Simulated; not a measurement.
# B2Ag, r2SCAN: a self-consistent calculation at fixed positions

Program: an electronic-structure code (development build), plane waves with its own PAW datasets. The cell is a known structure type with other elements put in, at an estimated volume. It was generated, and needn't be a real material.

## Input

Lengths are in Å, energies in eV and positions fractional. Keys for the starting density, mixing and convergence are left out.

```yaml
crystal:
  lattice:
    - [0.0, 2.492781, 2.492781]
    - [2.492781, 0.0, 2.492781]
    - [2.492781, 2.492781, 0.0]
  atoms:
    - { symbol: B, position: [0.25, 0.25, 0.25] }
    - { symbol: B, position: [0.75, 0.75, 0.75] }
    - { symbol: Ag, position: [0.0, 0.0, 0.0] }
kpoints:
  mp_grid: { grid: [6, 6, 6], shift: [0.0, 0.0, 0.0] }
magnetization:
  spin_polarized: false
scf:
  occupations: { method: fermi_dirac }
  lower_state_search: "off"
hamiltonian:
  pseudopotentials: { kind: paw }
  xc: r2scan
basis:
  ecutwfc: 500
```

## Result

- Free energy: -7911.9407 eV per cell, -2637.3136 eV per atom (its zero depends on the PAW datasets)
- Energy extrapolated to zero smearing: -7911.9237 eV per cell
- Valence electrons: 25
- k-points at the start of the run: 16
- Spin: not polarised

Electrons near each atom are the smooth valence density's integral over a sphere (radii in Å: B 1.15, Ag 1.40). The spheres may overlap, only waves up to 11 Å⁻¹ are summed, and the values aren't ionic charges.

| Atom | Electrons |
|---|---|
| B 1 | 2.78 |
| B 2 | 2.78 |
| Ag 3 | 19.09 |

Long-wave Fourier components of the smooth valence density, as its integral over the cell times exp(-iG·r), in electrons:

| h k l | d, Å | Re | Im |
|---|---|---|---|
| 0 0 1 | 2.878 | 12.1 | 0.00 |
| 0 1 0 | 2.878 | 12.1 | 0.00 |
| 1 0 0 | 2.878 | 12.1 | 0.00 |
| 1 1 1 | 2.878 | 12.1 | 0.00 |
| 0 1 1 | 2.493 | 8.92 | 0.00 |
| 1 0 1 | 2.493 | 8.92 | 0.00 |
| 1 1 0 | 2.493 | 8.92 | 0.00 |
| 0 1 -1 | 1.763 | 7.18 | 0.00 |
| 1 0 -1 | 1.763 | 7.18 | 0.00 |
| 1 1 2 | 1.763 | 7.18 | 0.00 |
| 1 -1 0 | 1.763 | 7.18 | 0.00 |
| 1 2 1 | 1.763 | 7.18 | 0.00 |
| 2 1 1 | 1.763 | 7.18 | 0.00 |
| 0 1 2 | 1.503 | 4.95 | 0.00 |

This state isn't known to be the ground state.
